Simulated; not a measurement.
# O7Zn2V2, r2SCAN: a self-consistent calculation at fixed positions

Program: an electronic-structure code (development build), plane waves with its own PAW datasets. The cell matches entry 1537547 of the Crystallography Open Database, at 1.000 times its volume per atom.

## Input

Lengths are in Å, energies in eV and positions fractional. Keys for the starting density, mixing and convergence are left out.

```yaml
crystal:
  lattice:
    - [3.4662, 4.2197, 0.0]
    - [3.4662, -4.2197, 0.0]
    - [1.57786, 0.0, -4.77885]
  atoms:
    - { symbol: O, position: [0.4091, 0.4091, 0.795] }
    - { symbol: O, position: [0.5909, 0.5909, 0.205] }
    - { symbol: O, position: [0.367, 0.0632, 0.2915] }
    - { symbol: O, position: [0.9368, 0.633, 0.7085] }
    - { symbol: O, position: [0.633, 0.9368, 0.7085] }
    - { symbol: O, position: [0.0632, 0.367, 0.2915] }
    - { symbol: Zn, position: [0.3158, 0.6842, 0.5] }
    - { symbol: Zn, position: [0.6842, 0.3158, 0.5] }
    - { symbol: V, position: [0.2174, 0.2174, 0.0951], spin: 2.0 }
    - { symbol: V, position: [0.7826, 0.7826, 0.9049], spin: 2.0 }
    - { symbol: O, position: [0.0, 0.0, 0.0] }
kpoints:
  mp_grid: { grid: [4, 4, 4], shift: [0.0, 0.0, 0.0] }
magnetization:
  spin_polarized: true
scf:
  occupations: { method: fermi_dirac }
hamiltonian:
  pseudopotentials: { kind: paw }
  xc: r2scan
basis:
  ecutwfc: 500
```

## Result

- Free energy: -16470.7674 eV per cell, -1497.3425 eV per atom (its zero depends on the PAW datasets)
- Energy extrapolated to zero smearing: -16470.7674 eV per cell
- Valence electrons: 92
- k-points at the start of the run: 24
- Spin: collinear, with every site's spin moment under 0.01 μB

Electrons near each atom are the smooth valence density's integral over a sphere (radii in Å: O 0.95, Zn 1.40, V 1.40). The spheres may overlap, only waves up to 11 Å⁻¹ are summed, and the values aren't ionic charges.

| Atom | Electrons |
|---|---|
| O 1 | 5.82 |
| O 2 | 5.82 |
| O 3 | 5.83 |
| O 4 | 5.83 |
| O 5 | 5.83 |
| O 6 | 5.83 |
| Zn 7 | 11.18 |
| Zn 8 | 11.18 |
| V 9 | 15.62 |
| V 10 | 15.62 |
| O 11 | 5.88 |

Long-wave Fourier components of the smooth valence density, as the integral over the cell of the density times exp(-iG·r), in electrons:

| h k l | d, Å | Re | Im |
|---|---|---|---|
| 0 1 0 | 5.191 | -4.88 | 0.00 |
| 1 0 0 | 5.191 | -4.88 | 0.00 |
| 0 0 1 | 4.779 | -0.04 | 0.00 |
| 1 -1 0 | 4.220 | 15.5 | 0.00 |
| 0 1 1 | 4.050 | -3.63 | 0.00 |
| 1 0 1 | 4.050 | -3.63 | 0.00 |
| 1 1 0 | 3.291 | -6.97 | 0.00 |
| 1 1 1 | 3.224 | -39.9 | 0.00 |
| 1 -1 1 | 3.163 | 34.3 | 0.00 |
| 1 -1 -1 | 3.163 | 34.3 | 0.00 |
| 0 1 -1 | 3.149 | 26.1 | 0.00 |
| 1 0 -1 | 3.149 | 26.1 | 0.00 |
| 0 2 0 | 2.595 | -11.7 | 0.00 |
| 2 0 0 | 2.595 | -11.7 | 0.00 |

This state isn't known to be the ground state.
